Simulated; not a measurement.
# O6Ca2Co2, PBE: a self-consistent calculation at fixed positions

Program: an electronic-structure code (development build), plane waves with its own PAW datasets. The cell is disordered. It was generated, and needn't be a real material.

## Input

Lengths are in Å, energies in eV and positions fractional. Keys for the starting density, mixing and convergence are left out.

```yaml
crystal:
  lattice:
    - [5.129703, 0.003586, 0.639065]
    - [0.243673, 5.047427, 0.336965]
    - [-0.432478, 0.414749, 5.481319]
  atoms:
    - { symbol: O, position: [0.289195, 0.846667, 0.364105] }
    - { symbol: O, position: [0.93932, 0.152084, 0.961082] }
    - { symbol: O, position: [0.758124, 0.593401, 0.200107] }
    - { symbol: O, position: [0.349248, 0.178445, 0.193332] }
    - { symbol: O, position: [0.46665, 0.44397, 0.351406] }
    - { symbol: O, position: [0.579279, 0.970603, 0.020464] }
    - { symbol: Ca, position: [0.547564, 0.460078, 0.808908] }
    - { symbol: Ca, position: [0.746994, 0.004767, 0.449722] }
    - { symbol: Co, position: [0.029828, 0.732447, 0.884877] }
    - { symbol: Co, position: [0.05253, 0.481326, 0.490443] }
kpoints:
  mp_grid: { grid: [4, 4, 4], shift: [0.5, 0.5, 0.0] }
magnetization:
  spin_polarized: false
scf:
  occupations: { method: fermi_dirac }
  lower_state_search: "off"
hamiltonian:
  pseudopotentials: { kind: paw }
  xc: pbe
basis:
  ecutwfc: 420
```

## Result

- Free energy: -17274.1451 eV per cell, -1727.4145 eV per atom (its zero depends on the PAW datasets)
- Energy extrapolated to zero smearing: -17273.8973 eV per cell
- Valence electrons: 90
- k-points at the start of the run: 32
- Spin: not polarised

Electrons near each atom are the smooth valence density's integral over a sphere (radii in Å: O 0.95, Ca 1.40, Co 1.39). The spheres may overlap, only waves up to 11 Å⁻¹ are summed, and the values aren't ionic charges.

| Atom | Electrons |
|---|---|
| O 1 | 5.33 |
| O 2 | 5.32 |
| O 3 | 5.39 |
| O 4 | 5.30 |
| O 5 | 5.39 |
| O 6 | 5.33 |
| Ca 7 | 8.41 |
| Ca 8 | 8.38 |
| Co 9 | 16.04 |
| Co 10 | 16.13 |

Long-wave Fourier components of the smooth valence density, as its integral over the cell times exp(-iG·r), in electrons:

| h k l | d, Å | Re | Im |
|---|---|---|---|
| 0 0 1 | 5.458 | -0.91 | -4.08 |
| 1 0 0 | 5.157 | 12.5 | 1.66 |
| 0 1 0 | 5.010 | -12.0 | 8.40 |
| 0 1 1 | 3.967 | 5.53 | 1.19 |
| 1 0 1 | 3.821 | -4.08 | 16.4 |
| 1 1 0 | 3.689 | -6.65 | 17.3 |
| 1 0 -1 | 3.680 | -0.26 | -6.21 |
| 1 -1 0 | 3.505 | -8.75 | -7.03 |
| 0 1 -1 | 3.465 | 17.9 | 10.2 |
| 1 1 1 | 3.253 | -0.72 | 9.79 |
| 1 -1 -1 | 3.046 | 6.36 | -14.0 |
| 1 1 -1 | 2.891 | 16.4 | -8.76 |
| 1 -1 1 | 2.861 | 12.8 | -15.4 |
| 0 0 2 | 2.729 | 13.1 | 23.6 |

This state isn't known to be the ground state.
